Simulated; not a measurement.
# Rh3BPr, PBE +U: a self-consistent calculation at fixed positions

Program: an electronic-structure code (development build), plane waves with its own PAW datasets. The cell is a known structure type with other elements put in, then strained and with its atoms displaced. It was generated, and needn't be a real material.

## Input

Lengths are in Å, energies in eV and positions fractional. Keys for the starting density, mixing and convergence are left out.

```yaml
crystal:
  lattice:
    - [4.091953, 0.001319, 0.003483]
    - [0.001319, 4.110179, -0.007434]
    - [0.003483, -0.007434, 4.128699]
  atoms:
    - { symbol: Rh, position: [0.010851, 0.511113, 0.490165], spin: 1.0 }
    - { symbol: Rh, position: [0.519114, 0.007077, 0.50736], spin: -1.0 }
    - { symbol: Rh, position: [0.494317, 0.51674, 0.991418], spin: 1.0 }
    - { symbol: B, position: [0.511155, 0.489563, 0.491654] }
    - { symbol: Pr, position: [0.993136, 0.995494, 0.017351], spin: -2.0 }
kpoints:
  mp_grid: { grid: [5, 5, 4], shift: [0.0, 0.0, 0.0] }
magnetization:
  spin_polarized: true
scf:
  occupations: { method: fermi_dirac, width: 0.0303 }
hamiltonian:
  pseudopotentials: { kind: paw }
  xc: pbe
  hubbard:
    projectors: all-electron-ortho-atomic
    sites: [{ species: Pr, l: f, u_eff: 5.87 }]
basis:
  ecutwfc: 420
```

## Result

- Free energy: -26301.0916 eV per cell, -5260.2183 eV per atom (its zero depends on the PAW datasets)
- Energy extrapolated to zero smearing: -26301.0868 eV per cell
- Valence electrons: 67
- k-points at the start of the run: 51
- Spin: collinear
- Total spin moment of the cell: about -1.9 μB

Electrons near each atom are the smooth valence density's integral over a sphere (radii in Å: Rh 1.40, B 1.15, Pr 1.40). The spheres may overlap, only waves up to 11 Å⁻¹ are summed, and the values aren't ionic charges. The spin moments are the program's own, from other spheres that don't overlap.

| Atom | Electrons | Spin moment, μB |
|---|---|---|
| Rh 1 | 16.69 | 0.03 |
| Rh 2 | 16.69 | 0.02 |
| Rh 3 | 16.66 | 0.03 |
| B 4 | 3.64 | 0.00 |
| Pr 5 | 10.70 | -1.95 |

Eigenvalues of the Hubbard occupation matrices (spin up; spin down):

- Pr 5 4f: 0.01 0.01 0.01 0.01 0.01 0.01 0.01; 0.01 0.01 0.01 0.01 0.02 0.99 0.99

Long-wave Fourier components of the smooth valence density, as the integral over the cell of the density times exp(-iG·r), in electrons:

| h k l | d, Å | Re | Im |
|---|---|---|---|
| 0 0 1 | 4.129 | -7.10 | -0.48 |
| 0 1 0 | 4.110 | -6.98 | 1.81 |
| 1 0 0 | 4.092 | -7.00 | 0.70 |
| 0 1 -1 | 2.918 | -3.82 | 1.04 |
| 1 0 1 | 2.909 | -3.93 | -2.98 |
| 0 1 1 | 2.908 | -3.76 | 1.14 |
| 1 0 -1 | 2.904 | -3.83 | 1.43 |
| 1 1 0 | 2.901 | -3.61 | 2.82 |
| 1 -1 0 | 2.899 | -3.91 | 2.12 |
| 1 -1 1 | 2.377 | 27.9 | 0.89 |
| 1 1 -1 | 2.375 | 27.8 | -3.04 |
| 1 1 1 | 2.372 | 27.9 | -2.74 |
| 1 -1 -1 | 2.368 | 28.0 | 0.60 |
| 0 0 2 | 2.064 | 23.9 | 0.49 |

This state isn't known to be the ground state. An open f shell has many self-consistent states, and a run often ends in a higher one.
